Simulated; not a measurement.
# LuBaFe2B5, PBE with spin-orbit coupling: a self-consistent calculation at fixed positions

Program: an electronic-structure code (development build), plane waves with its own PAW datasets. The cell is a known structure type with other elements put in, at an estimated volume. It was generated, and needn't be a real material.

## Input

Lengths are in Å, energies in eV and positions fractional. Keys for the starting density, mixing and convergence are left out.

```yaml
crystal:
  lattice:
    - [3.885703, 0.0, 0.0]
    - [0.0, 3.879606, 0.0]
    - [0.0, 0.0, 7.494196]
  atoms:
    - { symbol: Lu, position: [0.0, 0.0, 0.5] }
    - { symbol: Ba, position: [0.0, 0.0, 0.0] }
    - { symbol: Fe, position: [0.5, 0.5, 0.25847] }
    - { symbol: Fe, position: [0.5, 0.5, 0.74153] }
    - { symbol: B, position: [0.5, 0.5, 0.0] }
    - { symbol: B, position: [0.5, 0.0, 0.3047] }
    - { symbol: B, position: [0.5, 0.0, 0.6953] }
    - { symbol: B, position: [0.0, 0.5, 0.305] }
    - { symbol: B, position: [0.0, 0.5, 0.695] }
kpoints:
  mp_grid: { grid: [5, 5, 3], shift: [0.5, 0.0, 0.5] }
magnetization:
  noncollinear: true
  spin_orbit: true
scf:
  occupations: { method: fermi_dirac }
hamiltonian:
  pseudopotentials: { kind: paw_fr }
  xc: pbe
basis:
  ecutwfc: 420
```

## Result

- Free energy: -30442.6748 eV per cell, -3382.5194 eV per atom (its zero depends on the PAW datasets)
- Energy extrapolated to zero smearing: -30442.6157 eV per cell
- Valence electrons: 82
- k-points at the start of the run: 18
- Spin: spinor wavefunctions, with every site's spin moment under 0.01 μB

Electrons near each atom are the smooth valence density's integral over a sphere (radii in Å: Lu 1.40, Ba 1.40, Fe 1.40, B 1.15). The spheres may overlap, only waves up to 11 Å⁻¹ are summed, and the values aren't ionic charges.

| Atom | Electrons |
|---|---|
| Lu 1 | 23.30 |
| Ba 2 | 7.61 |
| Fe 3 | 16.74 |
| Fe 4 | 16.74 |
| B 5 | 2.85 |
| B 6 | 2.83 |
| B 7 | 2.83 |
| B 8 | 2.83 |
| B 9 | 2.83 |

Long-wave Fourier components of the smooth valence density, as its integral over the cell times exp(-iG·r), in electrons:

| h k l | d, Å | Re | Im |
|---|---|---|---|
| 0 0 1 | 7.494 | -17.5 | 0.00 |
| 1 0 0 | 3.886 | -3.18 | 0.00 |
| 0 1 0 | 3.880 | -3.19 | 0.00 |
| 0 0 2 | 3.747 | -5.01 | 0.00 |
| 1 0 1 | 3.450 | -14.6 | 0.00 |
| 1 0 -1 | 3.450 | -14.6 | 0.00 |
| 0 1 1 | 3.445 | -14.5 | 0.00 |
| 0 1 -1 | 3.445 | -14.5 | 0.00 |
| 1 1 0 | 2.745 | 37.4 | 0.00 |
| 1 -1 0 | 2.745 | 37.4 | 0.00 |
| 1 0 2 | 2.697 | 39.1 | 0.00 |
| 1 0 -2 | 2.697 | 39.1 | 0.00 |
| 0 1 2 | 2.695 | 39.0 | 0.00 |
| 0 1 -2 | 2.695 | 39.0 | 0.00 |

This state isn't known to be the ground state.
